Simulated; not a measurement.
# Ge4Nd4In2, PBE: a self-consistent calculation at fixed positions

Program: an electronic-structure code (development build), plane waves with its own PAW datasets. The cell matches entry 1536957 of the Crystallography Open Database, at 1.030 times its volume per atom.

## Input

Lengths are in Å, energies in eV and positions fractional. Keys for the starting density, mixing and convergence are left out.

```yaml
crystal:
  lattice:
    - [7.569747, 0.0, 0.0]
    - [0.0, 7.569747, 0.0]
    - [0.0, 0.0, 4.367449]
  atoms:
    - { symbol: Ge, position: [0.38086, 0.88086, 0.0] }
    - { symbol: Ge, position: [0.11914, 0.38086, 0.0] }
    - { symbol: Ge, position: [0.61914, 0.11914, 0.0] }
    - { symbol: Ge, position: [0.88086, 0.61914, 0.0] }
    - { symbol: Nd, position: [0.17894, 0.67894, 0.5] }
    - { symbol: Nd, position: [0.32106, 0.17894, 0.5] }
    - { symbol: Nd, position: [0.82106, 0.32106, 0.5] }
    - { symbol: Nd, position: [0.67894, 0.82106, 0.5] }
    - { symbol: In, position: [0.0, 0.0, 0.0] }
    - { symbol: In, position: [0.5, 0.5, 0.0] }
kpoints:
  mp_grid: { grid: [3, 3, 4], shift: [0.0, 0.0, 0.0] }
magnetization:
  spin_polarized: false
scf:
  occupations: { method: fermi_dirac }
  lower_state_search: "off"
hamiltonian:
  pseudopotentials: { kind: paw }
  xc: pbe
basis:
  ecutwfc: 420
```

## Result

- Free energy: -57700.3161 eV per cell, -5770.0316 eV per atom (its zero depends on the PAW datasets)
- Energy extrapolated to zero smearing: -57699.0775 eV per cell
- Valence electrons: 138
- k-points at the start of the run: 9
- Spin: not polarised

Electrons near each atom are the smooth valence density's integral over a sphere (radii in Å: Ge 1.40, Nd 1.40, In 1.40). The spheres may overlap, only waves up to 11 Å⁻¹ are summed, and the values aren't ionic charges.

| Atom | Electrons |
|---|---|
| Ge 1 | 13.01 |
| Ge 2 | 13.01 |
| Ge 3 | 13.01 |
| Ge 4 | 13.01 |
| Nd 5 | 11.54 |
| Nd 6 | 11.54 |
| Nd 7 | 11.54 |
| Nd 8 | 11.54 |
| In 9 | 11.45 |
| In 10 | 11.45 |

Long-wave Fourier components of the smooth valence density, as its integral over the cell times exp(-iG·r), in electrons:

| h k l | d, Å | Re | Im |
|---|---|---|---|
| 1 1 0 | 5.353 | -12.9 | 0.00 |
| 1 -1 0 | 5.353 | -12.9 | 0.00 |
| 0 0 1 | 4.367 | 28.0 | 0.00 |
| 0 2 0 | 3.785 | 0.26 | 0.00 |
| 2 0 0 | 3.785 | 0.26 | 0.00 |
| 1 2 0 | 3.385 | 7.16 | 0.00 |
| 1 -2 0 | 3.385 | -7.16 | 0.00 |
| 2 1 0 | 3.385 | -7.16 | 0.00 |
| 2 -1 0 | 3.385 | 7.16 | 0.00 |
| 1 1 1 | 3.384 | 0.09 | 0.00 |
| 1 1 -1 | 3.384 | 0.09 | 0.00 |
| 1 -1 1 | 3.384 | 0.09 | 0.00 |
| 1 -1 -1 | 3.384 | 0.09 | 0.00 |
| 0 2 1 | 2.860 | 32.4 | 0.00 |

This state isn't known to be the ground state.
